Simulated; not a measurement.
# Tl3Pt3, a composed functional: a self-consistent calculation at fixed positions

Program: an electronic-structure code (development build), plane waves with its own PAW datasets. The cell matches entry 1523143 of the Crystallography Open Database, at 0.982 times its volume per atom.

## Input

Lengths are in Å, energies in eV and positions fractional. Keys for the starting density, mixing and convergence are left out.

```yaml
crystal:
  lattice:
    - [2.785135, 4.823993, 0.0]
    - [-2.785135, 4.823993, 0.0]
    - [0.0, 0.0, 4.610256]
  atoms:
    - { symbol: Tl, position: [0.5, 0.5, 0.0] }
    - { symbol: Tl, position: [0.5, 0.0, 0.0] }
    - { symbol: Tl, position: [0.0, 0.5, 0.0] }
    - { symbol: Pt, position: [0.0, 0.0, 0.0] }
    - { symbol: Pt, position: [0.3333, 0.3334, 0.5] }
    - { symbol: Pt, position: [0.6666, 0.6667, 0.5] }
kpoints:
  mp_grid: { grid: [4, 4, 4], shift: [0.0, 0.0, 0.0] }
magnetization:
  spin_polarized: false
scf:
  occupations: { method: fermi_dirac }
  lower_state_search: "off"
hamiltonian:
  pseudopotentials: { kind: paw }
  xc: { exchange: r2scan, correlation: pbe }
basis:
  ecutwfc: 500
```

## Result

- Free energy: -71971.1770 eV per cell, -11995.1962 eV per atom (its zero depends on the PAW datasets)
- Energy extrapolated to zero smearing: -71971.1255 eV per cell
- Valence electrons: 93
- k-points at the start of the run: 21
- Spin: not polarised

Electrons near each atom are the smooth valence density's integral over a sphere (radii in Å: Tl 1.40, Pt 1.40). The spheres may overlap, only waves up to 11 Å⁻¹ are summed, and the values aren't ionic charges.

| Atom | Electrons |
|---|---|
| Tl 1 | 11.61 |
| Tl 2 | 11.62 |
| Tl 3 | 11.62 |
| Pt 4 | 17.00 |
| Pt 5 | 16.96 |
| Pt 6 | 16.96 |

Long-wave Fourier components of the smooth valence density, as its integral over the cell times exp(-iG·r), in electrons:

| h k l | d, Å | Re | Im |
|---|---|---|---|
| 1 0 0 | 4.824 | -9.77 | 0.00 |
| 0 1 0 | 4.824 | -9.77 | 0.00 |
| 1 1 0 | 4.824 | -9.77 | 0.00 |
| 0 0 1 | 4.610 | 14.3 | 0.00 |
| 0 1 1 | 3.333 | 16.2 | 0.00 |
| 0 1 -1 | 3.333 | 16.2 | 0.00 |
| 1 0 1 | 3.333 | 16.2 | 0.00 |
| 1 0 -1 | 3.333 | 16.2 | 0.00 |
| 1 1 1 | 3.333 | 16.2 | 0.00 |
| 1 1 -1 | 3.333 | 16.2 | 0.00 |
| 1 -1 0 | 2.785 | 24.1 | 0.01 |
| 2 1 0 | 2.785 | 24.1 | 0.01 |
| 1 2 0 | 2.785 | 24.1 | -0.01 |
| 2 0 0 | 2.412 | 15.8 | -0.01 |

This state isn't known to be the ground state.
